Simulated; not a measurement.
# Sn4Au4Ni3, r2SCAN: a self-consistent calculation at fixed positions

Program: an electronic-structure code (development build), plane waves with its own PAW datasets. The cell is a crystal's, with a point defect. It was generated, and needn't be a real material.

## Input

Lengths are in Å, energies in eV and positions fractional. Keys for the starting density, mixing and convergence are left out.

```yaml
crystal:
  lattice:
    - [-3.11235, 6.463958, 3.192668]
    - [3.248452, -3.148024, 6.353529]
    - [3.115705, 3.18998, 0.087352]
  atoms:
    - { symbol: Sn, position: [0.949655, 0.000517, 0.02165] }
    - { symbol: Sn, position: [0.036256, 0.496338, 0.460731] }
    - { symbol: Sn, position: [0.50855, 0.716675, 0.782842] }
    - { symbol: Sn, position: [0.498544, 0.261055, 0.245296] }
    - { symbol: Au, position: [0.243995, 0.341314, 0.885185] }
    - { symbol: Au, position: [0.225228, 0.864875, 0.377402] }
    - { symbol: Au, position: [0.733306, 0.127703, 0.65518] }
    - { symbol: Au, position: [0.756079, 0.572135, 0.08121] }
    - { symbol: Ni, position: [0.100676, 0.700107, 0.958334] }
    - { symbol: Ni, position: [0.599598, 0.92464, 0.26822] }
    - { symbol: Ni, position: [0.593521, 0.454797, 0.644296] }
kpoints:
  mp_grid: { grid: [3, 3, 4], shift: [0.0, 0.5, 0.0] }
magnetization:
  spin_polarized: false
scf:
  occupations: { method: cold, width: 0.0224 }
  lower_state_search: "off"
hamiltonian:
  pseudopotentials: { kind: paw }
  xc: r2scan
basis:
  ecutwfc: 500
```

## Result

- Free energy: -94342.1736 eV per cell, -8576.5612 eV per atom (its zero depends on the PAW datasets)
- Energy extrapolated to zero smearing: -94342.1736 eV per cell
- Valence electrons: 186
- k-points at the start of the run: 19
- Spin: not polarised

Electrons near each atom are the smooth valence density's integral over a sphere (radii in Å: Sn 1.40, Au 1.40, Ni 1.38). The spheres may overlap, only waves up to 11 Å⁻¹ are summed, and the values aren't ionic charges.

| Atom | Electrons |
|---|---|
| Sn 1 | 12.07 |
| Sn 2 | 12.08 |
| Sn 3 | 12.22 |
| Sn 4 | 12.13 |
| Au 5 | 17.77 |
| Au 6 | 17.77 |
| Au 7 | 17.75 |
| Au 8 | 17.88 |
| Ni 9 | 17.50 |
| Ni 10 | 17.44 |
| Ni 11 | 17.81 |

Long-wave Fourier components of the smooth valence density, as its integral over the cell times exp(-iG·r), in electrons:

| h k l | d, Å | Re | Im |
|---|---|---|---|
| 0 1 0 | 7.668 | -11.5 | 12.3 |
| 1 0 0 | 7.316 | -13.0 | 11.1 |
| 1 -1 0 | 5.851 | -9.95 | -9.58 |
| 1 1 0 | 4.870 | 8.93 | 16.4 |
| 1 0 1 | 4.313 | 17.8 | -6.50 |
| 0 0 1 | 4.213 | 11.3 | 1.21 |
| 0 2 0 | 3.834 | 10.8 | 10.9 |
| 0 1 1 | 3.818 | 6.53 | -11.3 |
| 1 -1 1 | 3.806 | 8.50 | 13.0 |
| 1 1 1 | 3.714 | -14.8 | 33.1 |
| 1 -2 0 | 3.682 | -25.0 | 51.7 |
| 2 0 0 | 3.658 | -3.74 | -48.2 |
| 0 1 -1 | 3.579 | -20.4 | 34.7 |
| 2 -1 0 | 3.563 | -21.2 | 0.15 |

This state isn't known to be the ground state.
